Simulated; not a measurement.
# As2C6N6, PBE: a self-consistent calculation at fixed positions

Program: an electronic-structure code (development build), plane waves with its own PAW datasets. The cell is a slab in vacuum. It was generated, and needn't be a real material.

## Input

Lengths are in Å, energies in eV and positions fractional. Keys for the starting density, mixing and convergence are left out.

```yaml
crystal:
  lattice:
    - [9.710649, 0.0, 0.0]
    - [-2.677698, 8.991785, 0.0]
    - [0.0, 0.0, 19.44802536]
  atoms:
    - { symbol: As, position: [0.855885, 0.894994, 0.56293763] }
    - { symbol: As, position: [0.309391, 0.545593, 0.47612631] }
    - { symbol: C, position: [0.717785, 0.767441, 0.51037272] }
    - { symbol: C, position: [0.472215, 0.181155, 0.55360574] }
    - { symbol: "N", position: [0.07333, 0.90869, 0.44724592] }
    - { symbol: "N", position: [0.986062, 0.49436, 0.4627922] }
    - { symbol: C, position: [0.760512, 0.18149, 0.43706237] }
    - { symbol: C, position: [0.339205, 0.736688, 0.51780718] }
    - { symbol: "N", position: [0.79124, 0.089446, 0.46634587] }
    - { symbol: "N", position: [0.356867, 0.845362, 0.54971669] }
    - { symbol: "N", position: [0.611456, 0.676647, 0.48573245] }
    - { symbol: "N", position: [0.513258, 0.250974, 0.50242859] }
    - { symbol: C, position: [0.985462, 0.891305, 0.48565398] }
    - { symbol: C, position: [0.106858, 0.526986, 0.46331178] }
kpoints:
  mp_grid: { grid: [2, 2, 1], shift: [0.5, 0.0, 0.0] }
magnetization:
  spin_polarized: false
scf:
  occupations: { method: fermi_dirac, width: 0.0143 }
  lower_state_search: "off"
hamiltonian:
  pseudopotentials: { kind: paw }
  xc: pbe
efield:
  axis: 3
  dipole_correction: true
basis:
  ecutwfc: 420
```

## Result

- Free energy: -13504.2097 eV per cell, -964.5864 eV per atom (its zero depends on the PAW datasets)
- Energy extrapolated to zero smearing: -13504.1995 eV per cell
- Valence electrons: 84
- k-points at the start of the run: 2
- Spin: not polarised

Electrons near each atom are the smooth valence density's integral over a sphere (radii in Å: As 1.40, C 1.06, N 1.02). The spheres may overlap, only waves up to 11 Å⁻¹ are summed, and the values aren't ionic charges.

| Atom | Electrons |
|---|---|
| As 1 | 14.13 |
| As 2 | 14.04 |
| C 3 | 4.49 |
| C 4 | 4.26 |
| N 5 | 5.33 |
| N 6 | 5.28 |
| C 7 | 4.44 |
| C 8 | 4.67 |
| N 9 | 5.26 |
| N 10 | 5.17 |
| N 11 | 5.02 |
| N 12 | 5.10 |
| C 13 | 4.85 |
| C 14 | 4.82 |

Long-wave Fourier components of the smooth valence density, as its integral over the cell times exp(-iG·r), in electrons:

| h k l | d, Å | Re | Im |
|---|---|---|---|
| 0 0 1 | 19.448 | -80.2 | -0.09 |
| 0 0 2 | 9.724 | 69.6 | 0.68 |
| 1 0 0 | 9.307 | 2.70 | 2.32 |
| 0 1 0 | 8.992 | 4.06 | 19.2 |
| 1 0 1 | 8.395 | -4.91 | -3.65 |
| 1 0 -1 | 8.395 | 0.97 | 0.46 |
| 0 1 1 | 8.162 | -6.47 | -11.8 |
| 0 1 -1 | 8.162 | 0.73 | -24.9 |
| 1 -1 0 | 7.649 | 6.03 | 15.5 |
| 1 -1 1 | 7.118 | -3.47 | -10.2 |
| 1 -1 -1 | 7.118 | -7.72 | -19.9 |
| 1 0 2 | 6.723 | 5.36 | 3.55 |
| 1 0 -2 | 6.723 | -5.46 | -4.26 |
| 0 1 2 | 6.602 | 6.02 | 4.08 |

This state isn't known to be the ground state.
